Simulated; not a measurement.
# Cl6Eu2Sm, r2SCAN: a self-consistent calculation at fixed positions

Program: an electronic-structure code (development build), plane waves with its own PAW datasets. The cell is a known structure type with other elements put in, at an estimated volume. It was generated, and needn't be a real material.

## Input

Lengths are in Å, energies in eV and positions fractional. Keys for the starting density, mixing and convergence are left out.

```yaml
crystal:
  lattice:
    - [0.0, 4.983354, 4.983354]
    - [4.983354, 0.0, 4.983354]
    - [4.983354, 4.983354, 0.0]
  atoms:
    - { symbol: Cl, position: [0.76, 0.24, 0.24] }
    - { symbol: Cl, position: [0.24, 0.76, 0.24] }
    - { symbol: Cl, position: [0.24, 0.76, 0.76] }
    - { symbol: Cl, position: [0.76, 0.24, 0.76] }
    - { symbol: Cl, position: [0.24, 0.24, 0.76] }
    - { symbol: Cl, position: [0.76, 0.76, 0.24] }
    - { symbol: Eu, position: [0.25, 0.25, 0.25] }
    - { symbol: Eu, position: [0.75, 0.75, 0.75] }
    - { symbol: Sm, position: [0.0, 0.0, 0.0] }
kpoints:
  mp_grid: { grid: [3, 3, 3], shift: [0.0, 0.0, 0.0] }
magnetization:
  spin_polarized: false
scf:
  occupations: { method: gaussian, width: 0.1176 }
  lower_state_search: standard
hamiltonian:
  pseudopotentials: { kind: paw }
  xc: r2scan
basis:
  ecutwfc: 500
```

## Result

- Free energy: -32315.9790 eV per cell, -3590.6643 eV per atom (its zero depends on the PAW datasets)
- Energy extrapolated to zero smearing: -32315.8743 eV per cell
- Valence electrons: 92
- k-points at the start of the run: 14 (the crystal's symmetry wasn't imposed)
- Spin: not polarised

Electrons near each atom are the smooth valence density's integral over a sphere (radii in Å: Cl 1.28, Eu 1.40, Sm 1.40). The spheres may overlap, only waves up to 11 Å⁻¹ are summed, and the values aren't ionic charges.

| Atom | Electrons |
|---|---|
| Cl 1 | 6.34 |
| Cl 2 | 6.34 |
| Cl 3 | 6.34 |
| Cl 4 | 6.34 |
| Cl 5 | 6.34 |
| Cl 6 | 6.34 |
| Eu 7 | 14.72 |
| Eu 8 | 14.72 |
| Sm 9 | 14.47 |

Long-wave Fourier components of the smooth valence density, as its integral over the cell times exp(-iG·r), in electrons:

| h k l | d, Å | Re | Im |
|---|---|---|---|
| 0 0 1 | 5.754 | 15.3 | 0.00 |
| 0 1 0 | 5.754 | 15.3 | 0.00 |
| 1 0 0 | 5.754 | 15.3 | 0.00 |
| 1 1 1 | 5.754 | 15.3 | 0.00 |
| 0 1 1 | 4.983 | -2.69 | 0.00 |
| 1 0 1 | 4.983 | -2.69 | 0.00 |
| 1 1 0 | 4.983 | -2.69 | 0.00 |
| 0 1 -1 | 3.524 | 23.7 | 0.00 |
| 1 0 -1 | 3.524 | 23.7 | 0.00 |
| 1 1 2 | 3.524 | 23.7 | 0.00 |
| 1 2 1 | 3.524 | 23.7 | 0.00 |
| 1 -1 0 | 3.524 | 23.7 | 0.00 |
| 2 1 1 | 3.524 | 23.7 | 0.00 |
| 0 1 2 | 3.005 | 8.34 | 0.00 |

This state isn't known to be the ground state.
